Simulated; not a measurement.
# KPd2Si2, PBE with spin-orbit coupling: a self-consistent calculation at fixed positions

Program: an electronic-structure code (development build), plane waves with its own PAW datasets. The cell is a known structure type with other elements put in, at an estimated volume. It was generated, and needn't be a real material.

## Input

Lengths are in Å, energies in eV and positions fractional. Keys for the starting density, mixing and convergence are left out.

```yaml
crystal:
  lattice:
    - [0.0, 4.392864, 0.0]
    - [4.392864, 0.0, 0.0]
    - [2.196432, 2.196432, -5.167112]
  atoms:
    - { symbol: K, position: [0.0, 0.0, 0.0] }
    - { symbol: Pd, position: [0.75, 0.25, 0.5] }
    - { symbol: Pd, position: [0.25, 0.75, 0.5] }
    - { symbol: Si, position: [0.375, 0.375, 0.25] }
    - { symbol: Si, position: [0.625, 0.625, 0.75] }
kpoints:
  mp_grid: { grid: [5, 5, 4], shift: [0.0, 0.0, 0.0] }
magnetization:
  noncollinear: true
  spin_orbit: true
scf:
  occupations: { method: gaussian, width: 0.0616 }
hamiltonian:
  pseudopotentials: { kind: paw_fr }
  xc: pbe
basis:
  ecutwfc: 420
```

## Result

- Free energy: -16760.9426 eV per cell, -3352.1885 eV per atom (its zero depends on the PAW datasets)
- Energy extrapolated to zero smearing: -16760.9377 eV per cell
- Valence electrons: 53
- k-points at the start of the run: 33
- Spin: spinor wavefunctions, with every site's spin moment under 0.01 μB

Electrons near each atom are the smooth valence density's integral over a sphere (radii in Å: K 1.40, Pd 1.40, Si 1.40). The spheres may overlap, only waves up to 11 Å⁻¹ are summed, and the values aren't ionic charges.

| Atom | Electrons |
|---|---|
| K 1 | 7.93 |
| Pd 2 | 17.30 |
| Pd 3 | 17.30 |
| Si 4 | 3.28 |
| Si 5 | 3.28 |

Long-wave Fourier components of the smooth valence density, as its integral over the cell times exp(-iG·r), in electrons:

| h k l | d, Å | Re | Im |
|---|---|---|---|
| 0 0 1 | 5.167 | -23.7 | 0.00 |
| 0 1 0 | 4.043 | 3.55 | 0.00 |
| 0 1 1 | 4.043 | 3.55 | 0.00 |
| 1 0 0 | 4.043 | 3.55 | 0.00 |
| 1 0 1 | 4.043 | 3.55 | 0.00 |
| 1 1 1 | 3.106 | -16.4 | 0.00 |
| 1 -1 0 | 3.106 | -16.4 | 0.00 |
| 0 1 2 | 2.711 | 5.57 | 0.00 |
| 0 1 -1 | 2.711 | 5.57 | 0.00 |
| 1 0 2 | 2.711 | 5.57 | 0.00 |
| 1 0 -1 | 2.711 | 5.57 | 0.00 |
| 1 1 0 | 2.662 | 25.4 | 0.00 |
| 1 1 2 | 2.662 | 25.4 | 0.00 |
| 1 -1 1 | 2.662 | 25.4 | 0.00 |

This state isn't known to be the ground state.
